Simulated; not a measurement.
# Pd5FY2, PBE: a self-consistent calculation at fixed positions

Program: an electronic-structure code (development build), plane waves with its own PAW datasets. The cell is a crystal's, with a point defect. It was generated, and needn't be a real material.

## Input

Lengths are in Å, energies in eV and positions fractional. Keys for the starting density, mixing and convergence are left out.

```yaml
crystal:
  lattice:
    - [4.050194, 0.012867, -4.066387]
    - [0.011221, 4.053845, -0.001646]
    - [4.048931, 0.009575, 4.065124]
  atoms:
    - { symbol: Pd, position: [0.264357, 0.505054, 0.795449] }
    - { symbol: Pd, position: [0.761805, 0.516798, 0.217019] }
    - { symbol: Pd, position: [0.022421, 0.033269, 0.503729] }
    - { symbol: Pd, position: [0.494177, 0.974536, 0.96369] }
    - { symbol: F, position: [0.278412, 0.552455, 0.261633] }
    - { symbol: Pd, position: [0.709187, 0.471849, 0.760282] }
    - { symbol: "Y", position: [0.996474, 0.989734, 0.982819] }
    - { symbol: "Y", position: [0.49835, 0.956589, 0.483157] }
kpoints:
  mp_grid: { grid: [3, 5, 3], shift: [0.5, 0.0, 0.5] }
magnetization:
  spin_polarized: false
scf:
  occupations: { method: fermi_dirac }
  lower_state_search: "off"
hamiltonian:
  pseudopotentials: { kind: paw }
  xc: pbe
basis:
  ecutwfc: 420
```

## Result

- Free energy: -43373.9076 eV per cell, -5421.7384 eV per atom (its zero depends on the PAW datasets)
- Energy extrapolated to zero smearing: -43373.8574 eV per cell
- Valence electrons: 119
- k-points at the start of the run: 23
- Spin: not polarised

Electrons near each atom are the smooth valence density's integral over a sphere (radii in Å: Pd 1.40, F 0.96, Y 1.40). The spheres may overlap, only waves up to 11 Å⁻¹ are summed, and the values aren't ionic charges.

| Atom | Electrons |
|---|---|
| Pd 1 | 17.48 |
| Pd 2 | 17.35 |
| Pd 3 | 17.25 |
| Pd 4 | 17.53 |
| F 5 | 6.63 |
| Pd 6 | 17.50 |
| Y 7 | 9.09 |
| Y 8 | 8.99 |

Long-wave Fourier components of the smooth valence density, as its integral over the cell times exp(-iG·r), in electrons:

| h k l | d, Å | Re | Im |
|---|---|---|---|
| 1 0 0 | 5.739 | -5.53 | 6.24 |
| 0 0 1 | 5.737 | 7.85 | 13.0 |
| 1 0 -1 | 4.066 | -21.9 | 8.06 |
| 0 1 0 | 4.054 | -6.44 | 3.13 |
| 1 0 1 | 4.050 | -6.28 | -4.08 |
| 1 1 0 | 3.318 | 7.01 | -14.1 |
| 0 1 1 | 3.316 | -1.77 | -0.05 |
| 0 1 -1 | 3.306 | -11.2 | 6.91 |
| 1 -1 0 | 3.304 | 1.53 | -3.11 |
| 1 1 1 | 2.873 | -17.8 | 7.62 |
| 1 1 -1 | 2.872 | -5.30 | -0.80 |
| 2 0 0 | 2.870 | -5.05 | -1.93 |
| 1 -1 -1 | 2.869 | -6.55 | -1.94 |
| 0 0 2 | 2.869 | -5.13 | 10.3 |

This state isn't known to be the ground state.
